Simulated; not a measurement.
# CoNbSnH, PBE: a self-consistent calculation at fixed positions

Program: an electronic-structure code (development build), plane waves with its own PAW datasets. The cell is a crystal's, with a point defect. It was generated, and needn't be a real material.

## Input

Lengths are in Å, energies in eV and positions fractional. Keys for the starting density, mixing and convergence are left out.

```yaml
crystal:
  lattice:
    - [-0.017541, 3.179241, 3.169821]
    - [3.209552, -0.038913, 3.191193]
    - [3.11999, 3.11105, 0.050649]
  atoms:
    - { symbol: Co, position: [0.547455, 0.508653, 0.467964] }
    - { symbol: Nb, position: [0.198829, 0.228314, 0.291356] }
    - { symbol: Sn, position: [0.998354, 0.030015, 0.005218] }
    - { symbol: H, position: [0.693811, 0.772429, 0.808328] }
kpoints:
  mp_grid: { grid: [5, 5, 5], shift: [0.5, 0.5, 0.0] }
magnetization:
  spin_polarized: false
scf:
  occupations: { method: fermi_dirac }
  lower_state_search: "off"
hamiltonian:
  pseudopotentials: { kind: paw }
  xc: pbe
basis:
  ecutwfc: 420
```

## Result

- Free energy: -15714.5860 eV per cell, -3928.6465 eV per atom (its zero depends on the PAW datasets)
- Energy extrapolated to zero smearing: -15714.5338 eV per cell
- Valence electrons: 45
- k-points at the start of the run: 63
- Spin: not polarised

Electrons near each atom are the smooth valence density's integral over a sphere (radii in Å: Co 1.39, Nb 1.40, Sn 1.40, H 0.66). The spheres may overlap, only waves up to 11 Å⁻¹ are summed, and the values aren't ionic charges.

| Atom | Electrons |
|---|---|
| Co 1 | 16.49 |
| Nb 2 | 11.50 |
| Sn 3 | 12.53 |
| H 4 | 0.45 |

Long-wave Fourier components of the smooth valence density, as its integral over the cell times exp(-iG·r), in electrons:

| h k l | d, Å | Re | Im |
|---|---|---|---|
| 0 1 0 | 3.711 | -3.17 | -8.53 |
| 1 0 0 | 3.678 | -1.27 | -2.93 |
| 1 1 1 | 3.651 | -6.10 | 7.39 |
| 0 0 1 | 3.574 | -5.89 | -10.1 |
| 0 1 1 | 3.172 | 13.4 | 1.25 |
| 1 0 1 | 3.163 | 13.6 | -1.90 |
| 1 1 0 | 3.155 | 13.4 | -9.39 |
| 1 -1 0 | 2.279 | 21.3 | -0.29 |
| 1 2 1 | 2.263 | 20.7 | -3.15 |
| 2 1 1 | 2.245 | 19.7 | -3.45 |
| 0 1 -1 | 2.223 | 20.5 | -1.73 |
| 1 0 -1 | 2.211 | 19.0 | -2.02 |
| 1 1 2 | 2.203 | 20.7 | -1.38 |
| 0 2 1 | 1.940 | -4.87 | 0.36 |

This state isn't known to be the ground state.
